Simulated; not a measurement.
# LaBi2O4I, HSE06: a self-consistent calculation at fixed positions

Program: an electronic-structure code (development build), plane waves with its own PAW datasets. The cell matches entry 1526533 of the Crystallography Open Database, at 1.007 times its volume per atom.

## Input

Lengths are in Å, energies in eV and positions fractional. Keys for the starting density, mixing and convergence are left out.

```yaml
crystal:
  lattice:
    - [4.010706, 0.0, 0.0]
    - [0.0, 4.010706, 0.0]
    - [0.0, 0.0, 9.679424]
  atoms:
    - { symbol: La, position: [0.0, 0.0, 0.0] }
    - { symbol: Bi, position: [0.5, 0.5, 0.7344] }
    - { symbol: Bi, position: [0.5, 0.5, 0.2656] }
    - { symbol: O, position: [0.5, 0.0, 0.847] }
    - { symbol: O, position: [0.0, 0.5, 0.847] }
    - { symbol: O, position: [0.5, 0.0, 0.153] }
    - { symbol: O, position: [0.0, 0.5, 0.153] }
    - { symbol: I, position: [0.0, 0.0, 0.5] }
kpoints:
  mp_grid: { grid: [3, 3, 1], shift: [0, 0, 0] }
magnetization:
  spin_polarized: false
scf:
  occupations: { method: fermi_dirac }
hamiltonian:
  pseudopotentials: { kind: paw }
  xc: hse06
basis:
  ecutwfc: 420
```

## Result

The hybrid ran on the mesh above. Its free energy and density were then corrected to a 5×5×2 mesh, by adding the change that a PBE run showed between the two meshes.

- Free energy: -40846.4944 eV per cell, -5105.8118 eV per atom (its zero depends on the PAW datasets)
- Valence electrons: 82
- k-points at the start of the run: 3
- Spin: not polarised

Electrons near each atom are the smooth valence density's integral over a sphere (radii in Å: La 1.40, Bi 1.40, O 0.95, I 1.40). The spheres may overlap, only waves up to 11 Å⁻¹ are summed, and the values aren't ionic charges.

| Atom | Electrons |
|---|---|
| La 1 | 8.19 |
| Bi 2 | 12.61 |
| Bi 3 | 12.61 |
| O 4 | 5.70 |
| O 5 | 5.70 |
| O 6 | 5.70 |
| O 7 | 5.70 |
| I 8 | 15.14 |

Long-wave Fourier components of the smooth valence density, as its integral over the cell times exp(-iG·r), in electrons:

| h k l | d, Å | Re | Im |
|---|---|---|---|
| 0 0 1 | 9.679 | 4.47 | 0.00 |
| 0 0 2 | 4.840 | -8.74 | 0.00 |
| 0 1 0 | 4.011 | -1.36 | 0.00 |
| 1 0 0 | 4.011 | -1.36 | 0.00 |
| 0 1 1 | 3.705 | -4.42 | 0.00 |
| 0 1 -1 | 3.705 | -4.42 | 0.00 |
| 1 0 1 | 3.705 | -4.42 | 0.00 |
| 1 0 -1 | 3.705 | -4.42 | 0.00 |
| 0 0 3 | 3.227 | -19.8 | 0.00 |
| 0 1 2 | 3.088 | 30.4 | 0.00 |
| 0 1 -2 | 3.088 | 30.4 | 0.00 |
| 1 0 2 | 3.088 | 30.4 | 0.00 |
| 1 0 -2 | 3.088 | 30.4 | 0.00 |
| 1 1 0 | 2.836 | 10.4 | 0.00 |

This state isn't known to be the ground state.
